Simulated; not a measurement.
# Fe2O2, PBE +U: a self-consistent calculation at fixed positions

Program: an electronic-structure code (development build), plane waves with its own PAW datasets. The cell is a known structure type with other elements put in, at an estimated volume. It was generated, and needn't be a real material.

## Input

Lengths are in Å, energies in eV and positions fractional. Keys for the starting density, mixing and convergence are left out.

```yaml
crystal:
  lattice:
    - [2.16772906, 2.16772906, 0.0]
    - [-2.16772906, 2.16772906, 0.0]
    - [0.0, 0.0, 4.33545813]
  atoms:
    - { symbol: Fe, position: [0.0, 0.0, 0.0], spin: 4.0 }
    - { symbol: Fe, position: [0.5, 0.5, 0.5], spin: 4.0 }
    - { symbol: O, position: [0.0, 0.0, 0.5] }
    - { symbol: O, position: [0.5, 0.5, 0.0] }
kpoints:
  mp_grid: { grid: [6, 6, 4], shift: [0.5, 0.5, 0.0] }
magnetization:
  spin_polarized: true
scf:
  occupations: { method: fermi_dirac, width: 0.0499 }
hamiltonian:
  pseudopotentials: { kind: paw }
  xc: pbe
  hubbard:
    projectors: all-electron-ortho-atomic
    sites: [{ species: Fe, l: d, u_eff: 6.15 }]
basis:
  ecutwfc: 420
```

## Result

- Free energy: -10091.3885 eV per cell, -2522.8471 eV per atom (its zero depends on the PAW datasets)
- Energy extrapolated to zero smearing: -10091.3885 eV per cell
- Valence electrons: 44
- k-points at the start of the run: 72 (the crystal's symmetry wasn't imposed)
- Spin: collinear
- Total spin moment of the cell: about 8.0 μB

Electrons near each atom are the smooth valence density's integral over a sphere (radii in Å: Fe 1.40, O 0.95). The spheres may overlap, only waves up to 11 Å⁻¹ are summed, and the values aren't ionic charges. The spin moments are the program's own, from other spheres that don't overlap.

| Atom | Electrons | Spin moment, μB |
|---|---|---|
| Fe 1 | 15.37 | 3.52 |
| Fe 2 | 15.37 | 3.52 |
| O 3 | 5.75 | 0.16 |
| O 4 | 5.75 | 0.16 |

Long-wave Fourier components of the smooth valence density, as its integral over the cell times exp(-iG·r), in electrons:

| h k l | d, Å | Re | Im |
|---|---|---|---|
| 0 1 1 | 2.503 | 12.4 | 0.00 |
| 0 1 -1 | 2.503 | 12.4 | 0.00 |
| 1 0 1 | 2.503 | 12.3 | 0.00 |
| 1 0 -1 | 2.503 | 12.5 | 0.00 |
| 0 0 2 | 2.168 | 24.9 | 0.00 |
| 1 1 0 | 2.168 | 24.9 | 0.00 |
| 1 -1 0 | 2.168 | 24.9 | 0.00 |
| 1 1 -1 | 1.939 | 0.27 | 0.00 |
| 1 -1 -1 | 1.939 | -0.27 | 0.00 |
| 0 1 2 | 1.770 | -0.17 | 0.00 |
| 0 1 -2 | 1.770 | 0.17 | 0.00 |
| 1 1 2 | 1.533 | 16.0 | 0.00 |
| 1 1 -2 | 1.533 | 16.4 | 0.00 |
| 1 -1 2 | 1.533 | 16.0 | 0.00 |

This state isn't known to be the ground state.
